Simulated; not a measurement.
# NBrSr2, r2SCAN: a self-consistent calculation at fixed positions

Program: an electronic-structure code (development build), plane waves with its own PAW datasets. The cell is a known structure type with other elements put in, at an estimated volume, with no exact symmetry. It was generated, and needn't be a real material.

## Input

Lengths are in Å, energies in eV and positions fractional. Keys for the starting density, mixing and convergence are left out.

```yaml
crystal:
  lattice:
    - [2.03006936, 3.50030091, 0.04524856]
    - [-2.04001127, 3.50604089, 0.06739812]
    - [-0.03636394, -2.21894336, 7.23008099]
  atoms:
    - { symbol: "N", position: [0.480044, 0.496532, 0.491956] }
    - { symbol: Br, position: [0.988073, 0.013797, 0.014191] }
    - { symbol: Sr, position: [0.205064, 0.249588, 0.694277] }
    - { symbol: Sr, position: [0.772619, 0.777276, 0.308433] }
kpoints:
  mp_grid: { grid: [5, 5, 3], shift: [0.0, 0.5, 0.5] }
magnetization:
  spin_polarized: false
scf:
  occupations: { method: fermi_dirac }
  lower_state_search: "off"
hamiltonian:
  pseudopotentials: { kind: paw }
  xc: r2scan
basis:
  ecutwfc: 500
```

## Result

- Free energy: -10293.7739 eV per cell, -2573.4435 eV per atom (its zero depends on the PAW datasets)
- Energy extrapolated to zero smearing: -10293.7739 eV per cell
- Valence electrons: 32
- k-points at the start of the run: 38
- Spin: not polarised

Electrons near each atom are the smooth valence density's integral over a sphere (radii in Å: N 1.02, Br 1.40, Sr 1.40). The spheres may overlap, only waves up to 11 Å⁻¹ are summed, and the values aren't ionic charges.

| Atom | Electrons |
|---|---|
| N 1 | 4.63 |
| Br 2 | 6.17 |
| Sr 3 | 8.04 |
| Sr 4 | 8.07 |

Long-wave Fourier components of the smooth valence density, as the integral over the cell of the density times exp(-iG·r), in electrons:

| h k l | d, Å | Re | Im |
|---|---|---|---|
| 0 0 1 | 7.264 | -4.92 | -0.77 |
| 0 0 2 | 3.632 | -0.56 | -0.14 |
| 0 1 0 | 3.492 | 0.55 | -0.48 |
| 1 0 0 | 3.474 | 1.90 | -0.06 |
| 1 1 -1 | 3.440 | 0.22 | -0.13 |
| 1 1 0 | 3.365 | -2.66 | 0.68 |
| 1 0 -1 | 3.339 | -2.99 | 0.05 |
| 0 1 -1 | 3.327 | -2.67 | 0.66 |
| 0 1 1 | 2.993 | 14.8 | -1.03 |
| 1 0 1 | 2.963 | 14.1 | 1.05 |
| 1 1 -2 | 2.904 | 14.3 | 0.66 |
| 1 1 1 | 2.774 | 4.43 | -0.98 |
| 1 0 -2 | 2.727 | 3.07 | 0.85 |
| 0 1 -2 | 2.706 | 3.96 | 0.13 |

This state isn't known to be the ground state.
